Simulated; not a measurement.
# Nd4Au3, r2SCAN: a self-consistent calculation at fixed positions

Program: an electronic-structure code (development build), plane waves with its own PAW datasets. The cell is a crystal's, with a point defect. It was generated, and needn't be a real material.

## Input

Lengths are in Å, energies in eV and positions fractional. Keys for the starting density, mixing and convergence are left out.

```yaml
crystal:
  lattice:
    - [7.316496, -0.024993, -0.031447]
    - [-0.024993, 7.296, -0.018709]
    - [-0.015723, -0.009354, 3.647378]
  atoms:
    - { symbol: Nd, position: [0.275296, 0.291294, 0.565686] }
    - { symbol: Nd, position: [0.263995, 0.776106, 0.502283] }
    - { symbol: Nd, position: [0.765606, 0.252759, 0.503878] }
    - { symbol: Nd, position: [0.777713, 0.769093, 0.497856] }
    - { symbol: Au, position: [0.009684, 0.995033, 0.988207] }
    - { symbol: Au, position: [0.003382, 0.507331, 0.992554] }
    - { symbol: Au, position: [0.51476, 0.509411, 0.975264] }
kpoints:
  mp_grid: { grid: [3, 3, 5], shift: [0.0, 0.0, 0.5] }
magnetization:
  spin_polarized: false
scf:
  occupations: { method: fermi_dirac, width: 0.0684 }
hamiltonian:
  pseudopotentials: { kind: paw }
  xc: r2scan
basis:
  ecutwfc: 500
```

## Result

- Free energy: -68863.8404 eV per cell, -9837.6915 eV per atom (its zero depends on the PAW datasets)
- Energy extrapolated to zero smearing: -68863.4362 eV per cell
- Valence electrons: 113
- k-points at the start of the run: 23
- Spin: not polarised

Electrons near each atom are the smooth valence density's integral over a sphere (radii in Å: Nd 1.40, Au 1.40). The spheres may overlap, only waves up to 11 Å⁻¹ are summed, and the values aren't ionic charges.

| Atom | Electrons |
|---|---|
| Nd 1 | 11.56 |
| Nd 2 | 11.52 |
| Nd 3 | 11.52 |
| Nd 4 | 11.55 |
| Au 5 | 17.97 |
| Au 6 | 17.94 |
| Au 7 | 17.96 |

Long-wave Fourier components of the smooth valence density, as its integral over the cell times exp(-iG·r), in electrons:

| h k l | d, Å | Re | Im |
|---|---|---|---|
| 1 0 0 | 7.316 | 17.8 | 0.15 |
| 0 1 0 | 7.296 | -17.3 | 2.53 |
| 1 -1 0 | 5.184 | 16.0 | -1.88 |
| 1 1 0 | 5.148 | 16.8 | 1.68 |
| 2 0 0 | 3.658 | 9.56 | 3.54 |
| 0 2 0 | 3.648 | 10.3 | 6.83 |
| 0 0 1 | 3.647 | 9.26 | 7.25 |
| 2 -1 0 | 3.279 | -12.6 | -0.44 |
| 1 0 -1 | 3.275 | 9.61 | 0.43 |
| 1 -2 0 | 3.274 | 8.20 | -1.65 |
| 0 1 -1 | 3.269 | -15.3 | 3.38 |
| 2 1 0 | 3.261 | -12.4 | 2.83 |
| 1 2 0 | 3.256 | 16.2 | -0.27 |
| 0 1 1 | 3.256 | -9.75 | -1.37 |

This state isn't known to be the ground state.
